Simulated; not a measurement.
# Be2C, PBE0: a self-consistent calculation at fixed positions

Program: an electronic-structure code (development build), plane waves with its own PAW datasets. The cell matches entry 9009053 of the Crystallography Open Database, at 0.996 times its volume per atom.

## Input

Lengths are in Å, energies in eV and positions fractional. Keys for the starting density, mixing and convergence are left out.

```yaml
crystal:
  lattice:
    - [0.0, 2.161797, 2.161797]
    - [2.161797, 0.0, 2.161797]
    - [2.161797, 2.161797, 0.0]
  atoms:
    - { symbol: Be, position: [0.25, 0.25, 0.25] }
    - { symbol: Be, position: [0.75, 0.75, 0.75] }
    - { symbol: C, position: [0.0, 0.0, 0.0] }
kpoints:
  mp_grid: { grid: [4, 4, 4], shift: [0, 0, 0] }
magnetization:
  spin_polarized: false
scf:
  occupations: { method: fermi_dirac }
hamiltonian:
  pseudopotentials: { kind: paw }
  xc: pbe0
basis:
  ecutwfc: 420
```

## Result

The hybrid ran on the mesh above. Its free energy and density were then corrected to a 7×7×7 mesh, by adding the change that a PBE run showed between the two meshes.

- Free energy: -437.6909 eV per cell, -145.8970 eV per atom (its zero depends on the PAW datasets)
- Valence electrons: 8
- k-points at the start of the run: 8
- Spin: not polarised

Electrons near each atom are the smooth valence density's integral over a sphere (radii in Å: Be 1.31, C 1.06). The spheres may overlap, only waves up to 11 Å⁻¹ are summed, and the values aren't ionic charges.

| Atom | Electrons |
|---|---|
| Be 1 | 3.17 |
| Be 2 | 3.17 |
| C 3 | 4.20 |

Long-wave Fourier components of the smooth valence density, as its integral over the cell times exp(-iG·r), in electrons:

| h k l | d, Å | Re | Im |
|---|---|---|---|
| 0 0 1 | 2.496 | 2.00 | 0.00 |
| 0 1 0 | 2.496 | 2.00 | 0.00 |
| 1 0 0 | 2.496 | 2.00 | 0.00 |
| 1 1 1 | 2.496 | 2.00 | 0.00 |
| 0 1 1 | 2.162 | 1.16 | 0.00 |
| 1 0 1 | 2.162 | 1.16 | 0.00 |
| 1 1 0 | 2.162 | 1.16 | 0.00 |
| 0 1 -1 | 1.529 | 0.34 | 0.00 |
| 1 0 -1 | 1.529 | 0.34 | 0.00 |
| 1 1 2 | 1.529 | 0.34 | 0.00 |
| 1 2 1 | 1.529 | 0.34 | 0.00 |
| 1 -1 0 | 1.529 | 0.34 | 0.00 |
| 2 1 1 | 1.529 | 0.34 | 0.00 |
| 0 1 2 | 1.304 | 0.14 | 0.00 |

This state isn't known to be the ground state.
